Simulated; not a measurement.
# Co4S4Sb4, r2SCAN with spin-orbit coupling: a self-consistent calculation at fixed positions

Program: an electronic-structure code (development build), plane waves with its own PAW datasets. The cell is a crystal's, with a point defect. It was generated, and needn't be a real material.

## Input

Lengths are in Å, energies in eV and positions fractional. Keys for the starting density, mixing and convergence are left out.

```yaml
crystal:
  lattice:
    - [5.907978, 0.005735, 0.00575]
    - [0.005735, 5.929686, 0.010964]
    - [0.00575, 0.010964, 5.92327]
  atoms:
    - { symbol: Co, position: [0.985848, 0.246321, 0.998789] }
    - { symbol: Co, position: [0.017028, 0.754789, 0.509018] }
    - { symbol: Co, position: [0.520846, 0.251736, 0.533814] }
    - { symbol: S, position: [0.506266, 0.742985, 0.997667] }
    - { symbol: Sb, position: [0.380111, 0.632536, 0.373131] }
    - { symbol: Sb, position: [0.620725, 0.356344, 0.905851] }
    - { symbol: Sb, position: [0.136938, 0.623581, 0.895644] }
    - { symbol: Sb, position: [0.885285, 0.367575, 0.372658] }
    - { symbol: Co, position: [0.625618, 0.859977, 0.634004] }
    - { symbol: S, position: [0.385612, 0.122261, 0.11318] }
    - { symbol: S, position: [0.868538, 0.882237, 0.114985] }
    - { symbol: S, position: [0.127244, 0.139958, 0.633191] }
kpoints:
  mp_grid: { grid: [3, 3, 3], shift: [0.0, 0.5, 0.0] }
magnetization:
  noncollinear: true
  spin_orbit: true
scf:
  occupations: { method: gaussian, width: 0.0395 }
hamiltonian:
  pseudopotentials: { kind: paw_fr }
  xc: r2scan
basis:
  ecutwfc: 500
```

## Result

- Free energy: -50091.7703 eV per cell, -4174.3142 eV per atom (its zero depends on the PAW datasets)
- Energy extrapolated to zero smearing: -50091.7692 eV per cell
- Valence electrons: 152
- k-points at the start of the run: 14
- Spin: spinor wavefunctions, with every site's spin moment under 0.01 μB

Electrons near each atom are the smooth valence density's integral over a sphere (radii in Å: Co 1.39, S 1.32, Sb 1.40). The spheres may overlap, only waves up to 11 Å⁻¹ are summed, and the values aren't ionic charges.

| Atom | Electrons |
|---|---|
| Co 1 | 17.14 |
| Co 2 | 16.84 |
| Co 3 | 16.88 |
| S 4 | 5.73 |
| Sb 5 | 13.36 |
| Sb 6 | 13.49 |
| Sb 7 | 13.30 |
| Sb 8 | 13.30 |
| Co 9 | 16.51 |
| S 10 | 5.43 |
| S 11 | 5.36 |
| S 12 | 5.37 |

Long-wave Fourier components of the smooth valence density, as the integral over the cell of the density times exp(-iG·r), in electrons:

| h k l | d, Å | Re | Im |
|---|---|---|---|
| 0 1 0 | 5.930 | -13.6 | -3.76 |
| 0 0 1 | 5.923 | -14.1 | 9.85 |
| 1 0 0 | 5.908 | 2.20 | 8.71 |
| 0 1 1 | 4.198 | -8.78 | -10.6 |
| 1 1 0 | 4.189 | 9.51 | 9.96 |
| 1 0 1 | 4.187 | 8.88 | -11.5 |
| 0 1 -1 | 4.183 | -1.41 | -24.5 |
| 1 -1 0 | 4.181 | -17.9 | 2.80 |
| 1 0 -1 | 4.179 | 18.9 | 4.08 |
| 1 1 1 | 3.427 | -5.95 | -29.8 |
| 1 -1 -1 | 3.418 | -4.62 | 15.0 |
| 1 -1 1 | 3.414 | 3.78 | 18.3 |
| 1 1 -1 | 3.414 | 18.6 | -12.4 |
| 0 2 0 | 2.965 | -46.3 | 9.84 |

A later search on this cell and these settings reached a lower state, so the state above isn't the ground state.
